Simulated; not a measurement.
# Ce2Rh2Si4, r2SCAN: a self-consistent calculation at fixed positions

Program: an electronic-structure code (development build), plane waves with its own PAW datasets. The cell is a known structure type with other elements put in, at an estimated volume. It was generated, and needn't be a real material.

## Input

Lengths are in Å, energies in eV and positions fractional. Keys for the starting density, mixing and convergence are left out.

```yaml
crystal:
  lattice:
    - [4.316772, 0.0, 0.0]
    - [2.158386, -8.415087, 0.0]
    - [0.0, 0.0, -4.266436]
  atoms:
    - { symbol: Ce, position: [0.107, 0.786, 0.75] }
    - { symbol: Ce, position: [0.893, 0.214, 0.25] }
    - { symbol: Rh, position: [0.316, 0.368, 0.75] }
    - { symbol: Rh, position: [0.684, 0.632, 0.25] }
    - { symbol: Si, position: [0.749, 0.502, 0.75] }
    - { symbol: Si, position: [0.251, 0.498, 0.25] }
    - { symbol: Si, position: [0.457, 0.086, 0.75] }
    - { symbol: Si, position: [0.543, 0.914, 0.25] }
kpoints:
  mp_grid: { grid: [4, 2, 4], shift: [0.0, 0.5, 0.5] }
magnetization:
  spin_polarized: false
scf:
  occupations: { method: fermi_dirac }
  lower_state_search: standard
hamiltonian:
  pseudopotentials: { kind: paw }
  xc: r2scan
basis:
  ecutwfc: 500
```

## Result

- Free energy: -28573.7431 eV per cell, -3571.7179 eV per atom (its zero depends on the PAW datasets)
- Energy extrapolated to zero smearing: -28573.5787 eV per cell
- Valence electrons: 74
- k-points at the start of the run: 8
- Spin: not polarised

Electrons near each atom are the smooth valence density's integral over a sphere (radii in Å: Ce 1.40, Rh 1.40, Si 1.40). The spheres may overlap, only waves up to 11 Å⁻¹ are summed, and the values aren't ionic charges.

| Atom | Electrons |
|---|---|
| Ce 1 | 9.24 |
| Ce 2 | 9.24 |
| Rh 3 | 16.68 |
| Rh 4 | 16.68 |
| Si 5 | 3.69 |
| Si 6 | 3.69 |
| Si 7 | 3.39 |
| Si 8 | 3.39 |

Long-wave Fourier components of the smooth valence density, as its integral over the cell times exp(-iG·r), in electrons:

| h k l | d, Å | Re | Im |
|---|---|---|---|
| 0 1 0 | 8.415 | -17.9 | 0.00 |
| 0 2 0 | 4.207 | -8.92 | 0.00 |
| 1 0 0 | 4.181 | -3.80 | 0.00 |
| 1 1 0 | 4.181 | -3.80 | 0.00 |
| 0 1 1 | 3.805 | 8.29 | 0.00 |
| 0 1 -1 | 3.805 | -8.29 | 0.00 |
| 1 2 0 | 3.421 | 15.8 | 0.00 |
| 1 -1 0 | 3.421 | 15.8 | 0.00 |
| 0 2 1 | 2.996 | -23.3 | 0.00 |
| 0 2 -1 | 2.996 | 23.3 | 0.00 |
| 1 0 1 | 2.986 | 23.6 | 0.00 |
| 1 0 -1 | 2.986 | -23.6 | 0.00 |
| 1 1 1 | 2.986 | -23.6 | 0.00 |
| 1 1 -1 | 2.986 | 23.6 | 0.00 |

This state isn't known to be the ground state.
